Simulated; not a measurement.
# YCl6LiCs2, r2SCAN: a self-consistent calculation at fixed positions

Program: an electronic-structure code (development build), plane waves with its own PAW datasets. The cell is strained, with displaced atoms. It was generated, and needn't be a real material.

## Input

Lengths are in Å, energies in eV and positions fractional. Keys for the starting density, mixing and convergence are left out.

```yaml
crystal:
  lattice:
    - [0.170586, 5.220171, 5.373931]
    - [5.371805, 0.090624, 5.453893]
    - [5.354949, 5.283277, 0.107479]
  atoms:
    - { symbol: "Y", position: [0.998697, 0.000559, 0.003378] }
    - { symbol: Cl, position: [0.753084, 0.248841, 0.237039] }
    - { symbol: Cl, position: [0.255349, 0.74827, 0.253596] }
    - { symbol: Cl, position: [0.249796, 0.742832, 0.754989] }
    - { symbol: Cl, position: [0.741776, 0.255148, 0.747402] }
    - { symbol: Cl, position: [0.256067, 0.249608, 0.750715] }
    - { symbol: Cl, position: [0.748866, 0.751288, 0.242387] }
    - { symbol: Li, position: [0.501387, 0.498492, 0.499579] }
    - { symbol: Cs, position: [0.244277, 0.252797, 0.252624] }
    - { symbol: Cs, position: [0.751663, 0.751052, 0.743762] }
kpoints:
  mp_grid: { grid: [3, 3, 3], shift: [0.0, 0.0, 0.0] }
magnetization:
  spin_polarized: false
scf:
  occupations: { method: fermi_dirac }
  lower_state_search: "off"
hamiltonian:
  pseudopotentials: { kind: paw }
  xc: r2scan
basis:
  ecutwfc: 500
```

## Result

- Free energy: -21962.3645 eV per cell, -2196.2364 eV per atom (its zero depends on the PAW datasets)
- Energy extrapolated to zero smearing: -21962.3645 eV per cell
- Valence electrons: 74
- k-points at the start of the run: 14
- Spin: not polarised

Electrons near each atom are the smooth valence density's integral over a sphere (radii in Å: Y 1.40, Cl 1.28, Li 1.40, Cs 1.40). The spheres may overlap, only waves up to 11 Å⁻¹ are summed, and the values aren't ionic charges.

| Atom | Electrons |
|---|---|
| Y 1 | 8.76 |
| Cl 2 | 6.27 |
| Cl 3 | 6.26 |
| Cl 4 | 6.25 |
| Cl 5 | 6.26 |
| Cl 6 | 6.25 |
| Cl 7 | 6.25 |
| Li 8 | 2.49 |
| Cs 9 | 6.67 |
| Cs 10 | 6.67 |

Long-wave Fourier components of the smooth valence density, as its integral over the cell times exp(-iG·r), in electrons:

| h k l | d, Å | Re | Im |
|---|---|---|---|
| 1 1 1 | 6.239 | 5.69 | -0.11 |
| 0 1 0 | 6.095 | 5.70 | -0.04 |
| 0 0 1 | 6.075 | 6.58 | -0.13 |
| 1 0 0 | 5.976 | 5.78 | 0.07 |
| 1 1 0 | 5.358 | 9.71 | 0.43 |
| 0 1 1 | 5.274 | 9.74 | -0.71 |
| 1 0 1 | 5.205 | 9.67 | -0.22 |
| 1 2 1 | 3.826 | 7.93 | -0.91 |
| 1 1 2 | 3.760 | 7.81 | -0.36 |
| 2 1 1 | 3.741 | 7.76 | 0.53 |
| 0 1 -1 | 3.725 | 7.69 | 0.24 |
| 1 0 -1 | 3.694 | 7.67 | 0.95 |
| 1 -1 0 | 3.652 | 7.55 | 0.28 |
| 2 2 1 | 3.262 | 3.84 | -0.08 |

This state isn't known to be the ground state.
